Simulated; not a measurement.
# Ba2Mn2F12, a composed functional: a self-consistent calculation at fixed positions

Program: an electronic-structure code (development build), plane waves with its own PAW datasets. The cell is a slab in vacuum. It was generated, and needn't be a real material.

## Input

Lengths are in Å, energies in eV and positions fractional. Keys for the starting density, mixing and convergence are left out.

```yaml
crystal:
  lattice:
    - [8.468258, 0.0, 0.0]
    - [1.358691, -8.314148, 0.0]
    - [0.0, 0.0, 11.159145]
  atoms:
    - { symbol: Ba, position: [0.961706, 0.467438, 0.231057] }
    - { symbol: Ba, position: [0.426625, 0.922412, 0.261992] }
    - { symbol: Mn, position: [0.94639, 0.941689, 0.249666] }
    - { symbol: Mn, position: [0.442259, 0.449139, 0.247013] }
    - { symbol: F, position: [0.242237, 0.383884, 0.15175] }
    - { symbol: F, position: [0.876693, 0.75198, 0.153571] }
    - { symbol: F, position: [0.477895, 0.347696, 0.068368] }
    - { symbol: F, position: [0.849697, 0.983271, 0.065783] }
    - { symbol: F, position: [0.588956, 0.845333, 0.075144] }
    - { symbol: F, position: [0.809336, 0.546565, 0.013276] }
    - { symbol: F, position: [0.679162, 0.419218, 0.211978] }
    - { symbol: F, position: [0.385678, 0.64412, 0.150344] }
    - { symbol: F, position: [0.140008, 0.887984, 0.149137] }
    - { symbol: F, position: [0.922387, 0.177529, 0.214339] }
    - { symbol: F, position: [0.047854, 0.307111, 0.016405] }
    - { symbol: F, position: [0.337881, 0.090749, 0.071586] }
kpoints:
  mp_grid: { grid: [2, 2, 1], shift: [0.0, 0.5, 0.0] }
magnetization:
  spin_polarized: false
scf:
  occupations: { method: fermi_dirac, width: 0.0265 }
  lower_state_search: "off"
hamiltonian:
  pseudopotentials: { kind: paw }
  xc: { exchange: rpw86, correlation: lda }
basis:
  ecutwfc: 420
```

## Result

- Free energy: -29922.8269 eV per cell, -1870.1767 eV per atom (its zero depends on the PAW datasets)
- Energy extrapolated to zero smearing: -29922.7527 eV per cell
- Valence electrons: 134
- k-points at the start of the run: 2
- Spin: not polarised

Electrons near each atom are the smooth valence density's integral over a sphere (radii in Å: Ba 1.40, Mn 1.40, F 0.96). The spheres may overlap, only waves up to 11 Å⁻¹ are summed, and the values aren't ionic charges.

| Atom | Electrons |
|---|---|
| Ba 1 | 7.34 |
| Ba 2 | 7.28 |
| Mn 3 | 14.10 |
| Mn 4 | 14.09 |
| F 5 | 6.59 |
| F 6 | 6.59 |
| F 7 | 6.46 |
| F 8 | 6.46 |
| F 9 | 6.50 |
| F 10 | 6.43 |
| F 11 | 6.63 |
| F 12 | 6.59 |
| F 13 | 6.58 |
| F 14 | 6.63 |
| F 15 | 6.42 |
| F 16 | 6.48 |

Long-wave Fourier components of the smooth valence density, as its integral over the cell times exp(-iG·r), in electrons:

| h k l | d, Å | Re | Im |
|---|---|---|---|
| 0 0 1 | 11.159 | 60.3 | -95.1 |
| 1 0 0 | 8.357 | 5.28 | 2.39 |
| 0 1 0 | 8.314 | -4.60 | -2.08 |
| 1 0 1 | 6.689 | 1.29 | -0.83 |
| 1 0 -1 | 6.689 | 3.30 | 4.91 |
| 0 1 1 | 6.667 | -0.53 | -0.06 |
| 0 1 -1 | 6.667 | -3.73 | -5.28 |
| 1 1 0 | 6.436 | 10.3 | 2.67 |
| 0 0 2 | 5.580 | -29.9 | -55.1 |
| 1 1 1 | 5.575 | -0.85 | -22.1 |
| 1 1 -1 | 5.575 | -16.2 | 17.6 |
| 1 -1 0 | 5.470 | 27.9 | 0.68 |
| 1 -1 1 | 4.911 | 12.3 | -22.0 |
| 1 -1 -1 | 4.911 | 10.8 | 22.4 |

This state isn't known to be the ground state.
